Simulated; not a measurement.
# K2O3Ni2Sb2, PBE: a self-consistent calculation at fixed positions

Program: an electronic-structure code (development build), plane waves with its own PAW datasets. The cell is a crystal's, with a point defect. It was generated, and needn't be a real material.

## Input

Lengths are in Å, energies in eV and positions fractional. Keys for the starting density, mixing and convergence are left out.

```yaml
crystal:
  lattice:
    - [5.735006, -0.006666, -0.050672]
    - [2.874793, -6.093121, -0.016196]
    - [0.047769, 0.007879, -5.326417]
  atoms:
    - { symbol: K, position: [0.873929, 0.253245, 0.764285] }
    - { symbol: K, position: [0.128784, 0.744233, 0.259464] }
    - { symbol: O, position: [0.276524, 0.990313, 0.999149] }
    - { symbol: O, position: [0.728768, 0.988725, 0.996697] }
    - { symbol: O, position: [0.28567, 0.002687, 0.488932] }
    - { symbol: Ni, position: [0.237406, 0.504496, 0.740396] }
    - { symbol: Ni, position: [0.756097, 0.494407, 0.242538] }
    - { symbol: Sb, position: [0.580405, 0.842912, 0.75655] }
    - { symbol: Sb, position: [0.43087, 0.135613, 0.244652] }
kpoints:
  mp_grid: { grid: [4, 3, 4], shift: [0.5, 0.5, 0.5] }
magnetization:
  spin_polarized: false
scf:
  occupations: { method: cold, width: 0.0361 }
  lower_state_search: "off"
hamiltonian:
  pseudopotentials: { kind: paw }
  xc: pbe
total_charge: 2
basis:
  ecutwfc: 420
```

## Result

- Free energy: -29433.6535 eV per cell, -3270.4059 eV per atom (its zero depends on the PAW datasets)
- Energy extrapolated to zero smearing: -29433.6592 eV per cell
- Valence electrons: 100
- k-points at the start of the run: 24
- Spin: not polarised

Electrons near each atom are the smooth valence density's integral over a sphere (radii in Å: K 1.40, O 0.95, Ni 1.38, Sb 1.40). The spheres may overlap, only waves up to 11 Å⁻¹ are summed, and the values aren't ionic charges.

| Atom | Electrons |
|---|---|
| K 1 | 7.88 |
| K 2 | 7.89 |
| O 3 | 5.64 |
| O 4 | 5.64 |
| O 5 | 5.63 |
| Ni 6 | 16.79 |
| Ni 7 | 16.80 |
| Sb 8 | 13.08 |
| Sb 9 | 13.23 |

Long-wave Fourier components of the smooth valence density, as its integral over the cell times exp(-iG·r), in electrons:

| h k l | d, Å | Re | Im |
|---|---|---|---|
| 0 1 0 | 6.090 | -1.34 | 1.57 |
| 0 0 1 | 5.326 | 6.54 | -0.27 |
| 1 1 0 | 5.193 | -15.5 | -6.23 |
| 1 0 0 | 5.183 | -12.3 | -4.71 |
| 0 1 -1 | 4.015 | 11.2 | 1.13 |
| 0 1 1 | 4.003 | 0.57 | -1.38 |
| 1 0 1 | 3.747 | 10.2 | 8.34 |
| 1 1 1 | 3.746 | -13.2 | 2.12 |
| 1 1 -1 | 3.691 | 11.6 | 2.93 |
| 1 0 -1 | 3.683 | -12.1 | 6.08 |
| 1 2 0 | 3.317 | -14.4 | -5.28 |
| 1 -1 0 | 3.310 | -16.2 | -4.22 |
| 0 2 0 | 3.045 | 25.8 | 0.40 |
| 2 1 0 | 2.867 | 41.0 | 2.66 |

This state isn't known to be the ground state.
